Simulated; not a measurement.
# Ga4Pd4Ge4, LDA with spin-orbit coupling: a self-consistent calculation at fixed positions

Program: an electronic-structure code (development build), plane waves with its own PAW datasets. The cell is a known structure type with other elements put in, at an estimated volume. It was generated, and needn't be a real material.

## Input

Lengths are in Å, energies in eV and positions fractional. Keys for the starting density, mixing and convergence are left out.

```yaml
crystal:
  lattice:
    - [5.684458, 0.0, 0.0]
    - [0.0, 5.643073, 0.0]
    - [-2.27245, 0.0, 6.452959]
  atoms:
    - { symbol: Ga, position: [0.31761, 0.13482, 0.11322] }
    - { symbol: Ga, position: [0.18239, 0.63482, 0.38678] }
    - { symbol: Ga, position: [0.68239, 0.86518, 0.88678] }
    - { symbol: Ga, position: [0.81761, 0.36518, 0.61322] }
    - { symbol: Pd, position: [0.92589, 0.10156, 0.314] }
    - { symbol: Pd, position: [0.57411, 0.60156, 0.186] }
    - { symbol: Pd, position: [0.07411, 0.89844, 0.686] }
    - { symbol: Pd, position: [0.42589, 0.39844, 0.814] }
    - { symbol: Ge, position: [0.31759, 0.13233, 0.55401] }
    - { symbol: Ge, position: [0.18241, 0.63233, 0.94599] }
    - { symbol: Ge, position: [0.68241, 0.86767, 0.44599] }
    - { symbol: Ge, position: [0.81759, 0.36767, 0.05401] }
kpoints:
  mp_grid: { grid: [4, 3, 3], shift: [0.0, 0.0, 0.5] }
magnetization:
  noncollinear: true
  spin_orbit: true
scf:
  occupations: { method: methfessel_paxton, width: 0.0642 }
hamiltonian:
  pseudopotentials: { kind: paw_fr }
  xc: lda
basis:
  ecutwfc: 420
```

## Result

- Free energy: -59077.1658 eV per cell, -4923.0971 eV per atom (its zero depends on the PAW datasets)
- Energy extrapolated to zero smearing: -59077.1656 eV per cell
- Valence electrons: 180
- k-points at the start of the run: 14
- Spin: spinor wavefunctions, with every site's spin moment under 0.01 μB

Electrons near each atom are the smooth valence density's integral over a sphere (radii in Å: Ga 1.40, Pd 1.40, Ge 1.40). The spheres may overlap, only waves up to 11 Å⁻¹ are summed, and the values aren't ionic charges.

| Atom | Electrons |
|---|---|
| Ga 1 | 11.77 |
| Ga 2 | 11.77 |
| Ga 3 | 11.77 |
| Ga 4 | 11.77 |
| Pd 5 | 17.71 |
| Pd 6 | 17.71 |
| Pd 7 | 17.71 |
| Pd 8 | 17.71 |
| Ge 9 | 13.44 |
| Ge 10 | 13.44 |
| Ge 11 | 13.44 |
| Ge 12 | 13.44 |

Long-wave Fourier components of the smooth valence density, as its integral over the cell times exp(-iG·r), in electrons:

| h k l | d, Å | Re | Im |
|---|---|---|---|
| 1 0 -1 | 5.025 | -29.8 | 0.00 |
| 0 1 1 | 4.248 | -25.6 | 0.00 |
| 0 1 -1 | 4.248 | -25.6 | 0.00 |
| 1 1 0 | 3.887 | 16.1 | 0.00 |
| 1 -1 0 | 3.887 | 16.1 | 0.00 |
| 1 1 -1 | 3.753 | 23.6 | 0.00 |
| 1 -1 -1 | 3.753 | -23.6 | 0.00 |
| 1 0 1 | 3.581 | -3.21 | 0.00 |
| 0 0 2 | 3.227 | 2.72 | 0.00 |
| 1 1 1 | 3.023 | -18.7 | 0.00 |
| 1 -1 1 | 3.023 | 18.7 | 0.00 |
| 1 1 -2 | 2.842 | 15.3 | 0.00 |
| 1 -1 -2 | 2.842 | 15.3 | 0.00 |
| 0 2 0 | 2.821 | 5.04 | 0.00 |

This state isn't known to be the ground state.
